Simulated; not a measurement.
# YbHf2As2, PBE: a self-consistent calculation at fixed positions

Program: an electronic-structure code (development build), plane waves with its own PAW datasets. The cell is a known structure type with other elements put in, then strained and with its atoms displaced. It was generated, and needn't be a real material.

## Input

Lengths are in Å, energies in eV and positions fractional. Keys for the starting density, mixing and convergence are left out.

```yaml
crystal:
  lattice:
    - [4.549621, 0.00741, 0.017248]
    - [-2.268393, 3.906387, 0.001863]
    - [0.028374, 0.01992, 7.397701]
  atoms:
    - { symbol: Yb, position: [0.000196, 0.922452, 0.969874] }
    - { symbol: Hf, position: [0.370929, 0.65451, 0.606481] }
    - { symbol: Hf, position: [0.656389, 0.380269, 0.389367] }
    - { symbol: As, position: [0.341594, 0.72219, 0.222867] }
    - { symbol: As, position: [0.646756, 0.304039, 0.74792] }
kpoints:
  mp_grid: { grid: [5, 5, 3], shift: [0.0, 0.0, 0.0] }
magnetization:
  spin_polarized: false
scf:
  occupations: { method: fermi_dirac }
  lower_state_search: "off"
hamiltonian:
  pseudopotentials: { kind: paw }
  xc: pbe
basis:
  ecutwfc: 420
```

## Result

- Free energy: -54952.3639 eV per cell, -10990.4728 eV per atom (its zero depends on the PAW datasets)
- Energy extrapolated to zero smearing: -54952.2486 eV per cell
- Valence electrons: 106
- k-points at the start of the run: 38
- Spin: not polarised

Electrons near each atom are the smooth valence density's integral over a sphere (radii in Å: Yb 1.40, Hf 1.40, As 1.40). The spheres may overlap, only waves up to 11 Å⁻¹ are summed, and the values aren't ionic charges.

| Atom | Electrons |
|---|---|
| Yb 1 | 21.97 |
| Hf 2 | 24.01 |
| Hf 3 | 23.97 |
| As 4 | 14.11 |
| As 5 | 14.26 |

Long-wave Fourier components of the smooth valence density, as its integral over the cell times exp(-iG·r), in electrons:

| h k l | d, Å | Re | Im |
|---|---|---|---|
| 0 0 1 | 7.397 | -13.4 | 3.88 |
| 1 0 0 | 3.938 | -19.8 | 1.63 |
| 1 -1 0 | 3.927 | -5.94 | -10.8 |
| 0 1 0 | 3.910 | -15.4 | 12.2 |
| 0 0 2 | 3.699 | 3.05 | 2.87 |
| 1 0 1 | 3.490 | 35.6 | -1.85 |
| 1 -1 1 | 3.474 | 14.3 | -2.65 |
| 0 1 1 | 3.465 | 35.7 | 11.2 |
| 1 -1 -1 | 3.463 | 24.6 | -11.4 |
| 1 0 -1 | 3.463 | 34.1 | -4.25 |
| 0 1 -1 | 3.449 | 32.5 | 4.45 |
| 1 0 2 | 2.709 | -6.48 | 9.26 |
| 1 -1 2 | 2.698 | 58.5 | 4.03 |
| 0 1 2 | 2.694 | 36.9 | 10.8 |

This state isn't known to be the ground state.
